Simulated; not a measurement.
# In2Br2, r2SCAN: a self-consistent calculation at fixed positions

Program: an electronic-structure code (development build), plane waves with its own PAW datasets. The cell is strained, with displaced atoms. It was generated, and needn't be a real material.

## Input

Lengths are in Å, energies in eV and positions fractional. Keys for the starting density, mixing and convergence are left out.

```yaml
crystal:
  lattice:
    - [4.585251, 0.035562, -0.026298]
    - [2.243229, -6.331898, -0.085527]
    - [0.02789, -0.055262, -4.799639]
  atoms:
    - { symbol: In, position: [0.401492, 0.215933, 0.726038] }
    - { symbol: In, position: [0.593142, 0.809441, 0.223788] }
    - { symbol: Br, position: [0.124341, 0.700628, 0.752863] }
    - { symbol: Br, position: [0.840317, 0.308215, 0.240565] }
kpoints:
  mp_grid: { grid: [4, 3, 4], shift: [0.0, 0.0, 0.5] }
magnetization:
  spin_polarized: false
scf:
  occupations: { method: cold, width: 0.0165 }
  lower_state_search: "off"
hamiltonian:
  pseudopotentials: { kind: paw }
  xc: r2scan
basis:
  ecutwfc: 500
```

## Result

- Free energy: -16812.3299 eV per cell, -4203.0825 eV per atom (its zero depends on the PAW datasets)
- Energy extrapolated to zero smearing: -16812.3299 eV per cell
- Valence electrons: 40
- k-points at the start of the run: 24
- Spin: not polarised

Electrons near each atom are the smooth valence density's integral over a sphere (radii in Å: In 1.40, Br 1.40). The spheres may overlap, only waves up to 11 Å⁻¹ are summed, and the values aren't ionic charges.

| Atom | Electrons |
|---|---|
| In 1 | 11.20 |
| In 2 | 11.20 |
| Br 3 | 6.04 |
| Br 4 | 6.04 |

Long-wave Fourier components of the smooth valence density, as the integral over the cell of the density times exp(-iG·r), in electrons:

| h k l | d, Å | Re | Im |
|---|---|---|---|
| 0 1 0 | 6.348 | 2.61 | -0.41 |
| 0 0 1 | 4.798 | 0.53 | 0.03 |
| 1 0 0 | 4.334 | -10.1 | 0.37 |
| 1 1 0 | 4.290 | -10.1 | 1.33 |
| 0 1 1 | 3.871 | 9.24 | 1.40 |
| 0 1 -1 | 3.786 | -8.94 | 3.60 |
| 1 1 1 | 3.229 | -15.4 | -1.52 |
| 1 0 1 | 3.222 | 14.0 | 2.23 |
| 1 0 -1 | 3.211 | -13.9 | 0.81 |
| 0 2 0 | 3.174 | -17.8 | 2.32 |
| 1 1 -1 | 3.169 | 15.0 | -1.75 |
| 1 -1 0 | 3.134 | -1.22 | -0.38 |
| 1 2 0 | 3.086 | -0.33 | -1.14 |
| 0 2 1 | 2.676 | 10.2 | -0.12 |

This state isn't known to be the ground state.
